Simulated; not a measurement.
# Hg3Tl, PBEsol: a self-consistent calculation at fixed positions

Program: an electronic-structure code (development build), plane waves with its own PAW datasets. The cell matches entry 1523185 of the Crystallography Open Database, at 1.035 times its volume per atom.

## Input

Lengths are in Å, energies in eV and positions fractional. Keys for the starting density, mixing and convergence are left out.

```yaml
crystal:
  lattice:
    - [4.67796, 0.0, 0.0]
    - [0.0, 4.67796, 0.0]
    - [0.0, 0.0, 4.67796]
  atoms:
    - { symbol: Hg, position: [0.0, 0.5, 0.5] }
    - { symbol: Hg, position: [0.5, 0.0, 0.5] }
    - { symbol: Hg, position: [0.5, 0.5, 0.0] }
    - { symbol: Tl, position: [0.0, 0.0, 0.0] }
kpoints:
  mp_grid: { grid: [4, 4, 4], shift: [0.5, 0.5, 0.5] }
magnetization:
  spin_polarized: false
scf:
  occupations: { method: fermi_dirac }
  lower_state_search: "off"
hamiltonian:
  pseudopotentials: { kind: paw }
  xc: pbesol
basis:
  ecutwfc: 420
```

## Result

- Free energy: -52299.9294 eV per cell, -13074.9823 eV per atom (its zero depends on the PAW datasets)
- Energy extrapolated to zero smearing: -52299.9050 eV per cell
- Valence electrons: 73
- k-points at the start of the run: 4
- Spin: not polarised

Electrons near each atom are the smooth valence density's integral over a sphere (radii in Å: Hg 1.40, Tl 1.40). The spheres may overlap, only waves up to 11 Å⁻¹ are summed, and the values aren't ionic charges.

| Atom | Electrons |
|---|---|
| Hg 1 | 18.51 |
| Hg 2 | 18.51 |
| Hg 3 | 18.51 |
| Tl 4 | 11.21 |

Long-wave Fourier components of the smooth valence density, as its integral over the cell times exp(-iG·r), in electrons:

| h k l | d, Å | Re | Im |
|---|---|---|---|
| 0 0 1 | 4.678 | -6.53 | 0.00 |
| 0 1 0 | 4.678 | -6.53 | 0.00 |
| 1 0 0 | 4.678 | -6.53 | 0.00 |
| 0 1 1 | 3.308 | -5.88 | 0.00 |
| 0 1 -1 | 3.308 | -5.88 | 0.00 |
| 1 0 1 | 3.308 | -5.88 | 0.00 |
| 1 0 -1 | 3.308 | -5.88 | 0.00 |
| 1 1 0 | 3.308 | -5.88 | 0.00 |
| 1 -1 0 | 3.308 | -5.88 | 0.00 |
| 1 1 1 | 2.701 | 40.1 | 0.00 |
| 1 1 -1 | 2.701 | 40.1 | 0.00 |
| 1 -1 1 | 2.701 | 40.1 | 0.00 |
| 1 -1 -1 | 2.701 | 40.1 | 0.00 |
| 0 0 2 | 2.339 | 34.0 | 0.00 |

This state isn't known to be the ground state.
